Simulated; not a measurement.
# O4Na2Mn2, r2SCAN +U: a self-consistent calculation at fixed positions

Program: an electronic-structure code (development build), plane waves with its own PAW datasets. The cell is a slab in vacuum. It was generated, and needn't be a real material.

## Input

Lengths are in Å, energies in eV and positions fractional. Keys for the starting density, mixing and convergence are left out.

```yaml
crystal:
  lattice:
    - [2.81038, 0.0, 0.0]
    - [1.485762, -5.26371, 0.0]
    - [0.0, 0.0, 13.046172]
  atoms:
    - { symbol: O, position: [0.099476, 0.191695, 0.070871] }
    - { symbol: O, position: [0.597745, 0.121355, 0.295883] }
    - { symbol: O, position: [0.285845, 0.766274, 0.18287] }
    - { symbol: O, position: [0.830217, 0.674294, 0.394857] }
    - { symbol: Na, position: [0.406204, 0.471055, 0.030075] }
    - { symbol: Na, position: [0.96132, 0.449968, 0.239178] }
    - { symbol: Mn, position: [0.674853, 0.9673, 0.135552] }
    - { symbol: Mn, position: [0.229735, 0.891365, 0.344136] }
kpoints:
  mp_grid: { grid: [7, 4, 1], shift: [0.0, 0.0, 0.0] }
magnetization:
  spin_polarized: false
scf:
  occupations: { method: cold, width: 0.1044 }
  lower_state_search: "off"
hamiltonian:
  pseudopotentials: { kind: paw }
  xc: r2scan
  hubbard:
    projectors: all-electron-ortho-atomic
    sites: [{ species: Mn, l: d, u_eff: 2.29 }]
basis:
  ecutwfc: 500
```

## Result

- Free energy: -13053.8223 eV per cell, -1631.7278 eV per atom (its zero depends on the PAW datasets)
- Energy extrapolated to zero smearing: -13053.8195 eV per cell
- Valence electrons: 72
- k-points at the start of the run: 15
- Spin: not polarised

Electrons near each atom are the smooth valence density's integral over a sphere (radii in Å: O 0.95, Na 1.40, Mn 1.40). The spheres may overlap, only waves up to 11 Å⁻¹ are summed, and the values aren't ionic charges.

| Atom | Electrons |
|---|---|
| O 1 | 5.70 |
| O 2 | 5.68 |
| O 3 | 5.79 |
| O 4 | 5.61 |
| Na 5 | 8.58 |
| Na 6 | 8.54 |
| Mn 7 | 15.17 |
| Mn 8 | 15.00 |

Eigenvalues of the Hubbard occupation matrices (for one spin):

- Mn 7 3d: 0.17 0.24 0.32 0.95 0.99
- Mn 8 3d: 0.15 0.20 0.38 0.95 0.96

Long-wave Fourier components of the smooth valence density, as the integral over the cell of the density times exp(-iG·r), in electrons:

| h k l | d, Å | Re | Im |
|---|---|---|---|
| 0 0 1 | 13.046 | 11.9 | -50.9 |
| 0 0 2 | 6.523 | -11.0 | -5.23 |
| 0 1 0 | 5.264 | 11.5 | 8.21 |
| 0 1 1 | 4.881 | 5.83 | -21.8 |
| 0 1 -1 | 4.881 | -10.2 | 2.57 |
| 0 0 3 | 4.349 | 8.94 | -11.0 |
| 0 1 2 | 4.096 | -15.5 | -6.07 |
| 0 1 -2 | 4.096 | 0.04 | -3.11 |
| 0 1 3 | 3.353 | 1.01 | -9.85 |
| 0 1 -3 | 3.353 | -7.54 | 5.22 |
| 0 0 4 | 3.261 | -10.1 | -9.75 |
| 0 1 4 | 2.772 | -31.6 | -18.2 |
| 0 1 -4 | 2.772 | -13.5 | -8.49 |
| 1 1 0 | 2.725 | -2.06 | 0.75 |

This state isn't known to be the ground state. Spin polarisation was switched off, and a magnetic state may lie much lower.
